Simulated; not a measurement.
# TaSn3, a composed functional: a self-consistent calculation at fixed positions

Program: an electronic-structure code (development build), plane waves with its own PAW datasets. The cell is a known structure type with other elements put in, then strained and with its atoms displaced. It was generated, and needn't be a real material.

## Input

Lengths are in Å, energies in eV and positions fractional. Keys for the starting density, mixing and convergence are left out.

```yaml
crystal:
  lattice:
    - [0.05176, 4.375349, 0.116553]
    - [4.452318, 0.05176, -0.030376]
    - [2.285807, 2.083988, -4.87435]
  atoms:
    - { symbol: Ta, position: [0.484072, 0.510393, 0.955922] }
    - { symbol: Sn, position: [0.004483, 0.922367, 0.033173] }
    - { symbol: Sn, position: [0.70892, 0.271302, 0.474118] }
    - { symbol: Sn, position: [0.241869, 0.721189, 0.493538] }
kpoints:
  mp_grid: { grid: [5, 5, 4], shift: [0.5, 0.5, 0.0] }
magnetization:
  spin_polarized: false
scf:
  occupations: { method: fermi_dirac }
  lower_state_search: "off"
hamiltonian:
  pseudopotentials: { kind: paw }
  xc:
    exchange: { pbe: { weight: 1.0, kappa: 1.043, mu: 0.2766 } }
    correlation: lda
basis:
  ecutwfc: 420
```

## Result

- Free energy: -28504.2993 eV per cell, -7126.0748 eV per atom (its zero depends on the PAW datasets)
- Energy extrapolated to zero smearing: -28504.2400 eV per cell
- Valence electrons: 55
- k-points at the start of the run: 51
- Spin: not polarised

Electrons near each atom are the smooth valence density's integral over a sphere (radii in Å: Ta 1.40, Sn 1.40). The spheres may overlap, only waves up to 11 Å⁻¹ are summed, and the values aren't ionic charges.

| Atom | Electrons |
|---|---|
| Ta 1 | 10.97 |
| Sn 2 | 12.37 |
| Sn 3 | 12.34 |
| Sn 4 | 12.34 |

Long-wave Fourier components of the smooth valence density, as its integral over the cell times exp(-iG·r), in electrons:

| h k l | d, Å | Re | Im |
|---|---|---|---|
| 0 0 1 | 4.912 | -1.73 | -1.85 |
| 0 1 1 | 4.077 | 3.15 | 1.23 |
| 1 0 0 | 4.074 | -0.61 | -1.50 |
| 0 1 0 | 4.032 | -2.88 | 5.26 |
| 1 0 1 | 3.916 | 4.92 | -4.68 |
| 1 1 1 | 3.156 | -1.58 | -0.47 |
| 1 -1 0 | 3.082 | -2.20 | -5.08 |
| 1 0 -1 | 2.690 | 2.37 | 2.31 |
| 1 1 0 | 2.690 | 26.9 | 6.10 |
| 1 -1 -1 | 2.668 | 26.9 | -2.36 |
| 0 1 2 | 2.656 | 1.94 | -2.16 |
| 1 1 2 | 2.622 | 25.1 | 8.70 |
| 0 1 -1 | 2.619 | 3.58 | 6.27 |
| 1 -1 1 | 2.556 | 22.9 | 0.71 |

This state isn't known to be the ground state.
